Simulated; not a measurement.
# Lu2I2O2, a composed functional: a self-consistent calculation at fixed positions

Program: an electronic-structure code (development build), plane waves with its own PAW datasets. The cell is disordered. It was generated, and needn't be a real material.

## Input

Lengths are in Å, energies in eV and positions fractional. Keys for the starting density, mixing and convergence are left out.

```yaml
crystal:
  lattice:
    - [5.979174, -0.436436, -0.475374]
    - [1.647477, 4.889593, -0.082072]
    - [-0.140448, 1.034714, 4.981762]
  atoms:
    - { symbol: Lu, position: [0.531851, 0.423822, 0.901915] }
    - { symbol: Lu, position: [0.940165, 0.813181, 0.849561] }
    - { symbol: I, position: [0.874622, 0.398399, 0.453374] }
    - { symbol: I, position: [0.250942, 0.891481, 0.379881] }
    - { symbol: O, position: [0.156556, 0.210745, 0.942211] }
    - { symbol: O, position: [0.229184, 0.413516, 0.26765] }
kpoints:
  mp_grid: { grid: [3, 4, 4], shift: [0.5, 0.5, 0.5] }
magnetization:
  spin_polarized: false
scf:
  occupations: { method: fermi_dirac, width: 0.0359 }
  lower_state_search: "off"
hamiltonian:
  pseudopotentials: { kind: paw }
  xc:
    exchange: { pbe: { weight: 1.0, kappa: 0.59, mu: 0.1102 } }
    correlation: lyp
basis:
  ecutwfc: 420
```

## Result

- Free energy: -45049.5344 eV per cell, -7508.2557 eV per atom (its zero depends on the PAW datasets)
- Energy extrapolated to zero smearing: -45049.5250 eV per cell
- Valence electrons: 96
- k-points at the start of the run: 24
- Spin: not polarised

Electrons near each atom are the smooth valence density's integral over a sphere (radii in Å: Lu 1.40, I 1.40, O 0.95). The spheres may overlap, only waves up to 11 Å⁻¹ are summed, and the values aren't ionic charges.

| Atom | Electrons |
|---|---|
| Lu 1 | 22.63 |
| Lu 2 | 22.65 |
| I 3 | 15.09 |
| I 4 | 15.03 |
| O 5 | 5.42 |
| O 6 | 5.40 |

Long-wave Fourier components of the smooth valence density, as its integral over the cell times exp(-iG·r), in electrons:

| h k l | d, Å | Re | Im |
|---|---|---|---|
| 1 0 0 | 5.739 | 12.8 | -2.06 |
| 0 0 1 | 4.945 | 11.0 | 12.6 |
| 0 1 0 | 4.889 | -14.2 | 2.08 |
| 1 1 0 | 4.363 | 19.3 | 3.08 |
| 1 0 -1 | 4.106 | 6.90 | 3.04 |
| 0 1 1 | 3.902 | -12.4 | -2.48 |
| 1 0 1 | 3.467 | -26.1 | 5.89 |
| 1 1 1 | 3.365 | -13.5 | 35.7 |
| 1 -1 0 | 3.299 | 15.1 | -28.3 |
| 1 1 -1 | 3.186 | 29.0 | 19.1 |
| 0 1 -1 | 3.166 | 1.41 | 2.41 |
| 1 -1 -1 | 3.104 | 22.5 | -32.7 |
| 2 0 0 | 2.869 | 11.9 | 9.53 |
| 2 1 0 | 2.840 | -25.1 | 4.32 |

This state isn't known to be the ground state.
